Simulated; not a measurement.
# Tl6Tm2, PBE +U: a self-consistent calculation at fixed positions

Program: an electronic-structure code (development build), plane waves with its own PAW datasets. The cell matches entry 2311054 of the Crystallography Open Database, at 1.017 times its volume per atom.

## Input

Lengths are in Å, energies in eV and positions fractional. Keys for the starting density, mixing and convergence are left out.

```yaml
crystal:
  lattice:
    - [4.68169774, 4.68169774, 0.0]
    - [4.68169774, -4.68169774, 0.0]
    - [0.0, 0.0, 4.68169774]
  atoms:
    - { symbol: Tl, position: [0.25, 0.75, 0.5], spin: 0.0 }
    - { symbol: Tl, position: [0.75, 0.25, 0.5], spin: 0.0 }
    - { symbol: Tl, position: [0.25, 0.25, 0.5], spin: 0.0 }
    - { symbol: Tl, position: [0.75, 0.75, 0.5], spin: 0.0 }
    - { symbol: Tl, position: [0.0, 0.5, 0.0], spin: 0.0 }
    - { symbol: Tl, position: [0.5, 0.0, 0.0], spin: 0.0 }
    - { symbol: Tm, position: [0.0, 0.0, 0.0], spin: 2.0 }
    - { symbol: Tm, position: [0.5, 0.5, 0.0], spin: -2.0 }
kpoints:
  mp_grid: { grid: [3, 3, 4], shift: [0.0, 0.0, 0.0] }
magnetization:
  spin_polarized: true
scf:
  occupations: { method: fermi_dirac }
hamiltonian:
  pseudopotentials: { kind: paw }
  xc: pbe
  hubbard:
    projectors: all-electron-ortho-atomic
    sites: [{ species: Tm, l: f, u: 3.29, j: 0.43 }]
basis:
  ecutwfc: 420
```

## Result

- Free energy: -94489.0278 eV per cell, -11811.1285 eV per atom (its zero depends on the PAW datasets)
- Energy extrapolated to zero smearing: -94488.9269 eV per cell
- Valence electrons: 124
- k-points at the start of the run: 19 (the crystal's symmetry wasn't imposed)
- Spin: collinear
- Total spin moment of the cell: about 0.0 μB

Electrons near each atom are the smooth valence density's integral over a sphere (radii in Å: Tl 1.40, Tm 1.40). The spheres may overlap, only waves up to 11 Å⁻¹ are summed, and the values aren't ionic charges. The spin moments are the program's own, from other spheres that don't overlap.

| Atom | Electrons | Spin moment, μB |
|---|---|---|
| Tl 1 | 11.33 | 0.00 |
| Tl 2 | 11.33 | 0.00 |
| Tl 3 | 11.33 | 0.00 |
| Tl 4 | 11.33 | 0.00 |
| Tl 5 | 11.33 | 0.00 |
| Tl 6 | 11.33 | 0.00 |
| Tm 7 | 20.86 | 1.25 |
| Tm 8 | 20.86 | -1.25 |

Long-wave Fourier components of the smooth valence density, as its integral over the cell times exp(-iG·r), in electrons:

| h k l | d, Å | Re | Im |
|---|---|---|---|
| 0 0 1 | 4.682 | 18.7 | 0.00 |
| 1 1 0 | 4.682 | 18.7 | 0.00 |
| 1 -1 0 | 4.682 | 18.7 | 0.00 |
| 0 2 0 | 3.311 | 17.9 | 0.00 |
| 1 1 1 | 3.311 | 17.9 | 0.00 |
| 1 1 -1 | 3.311 | 17.9 | 0.00 |
| 1 -1 1 | 3.311 | 17.9 | 0.00 |
| 1 -1 -1 | 3.311 | 17.9 | 0.00 |
| 2 0 0 | 3.311 | 17.9 | 0.00 |
| 0 2 1 | 2.703 | 66.1 | 0.00 |
| 0 2 -1 | 2.703 | 66.1 | 0.00 |
| 2 0 1 | 2.703 | 66.1 | 0.00 |
| 2 0 -1 | 2.703 | 66.1 | 0.00 |
| 0 0 2 | 2.341 | 56.5 | 0.00 |

This state isn't known to be the ground state. An open f shell has many self-consistent states, and a run often ends in a higher one.
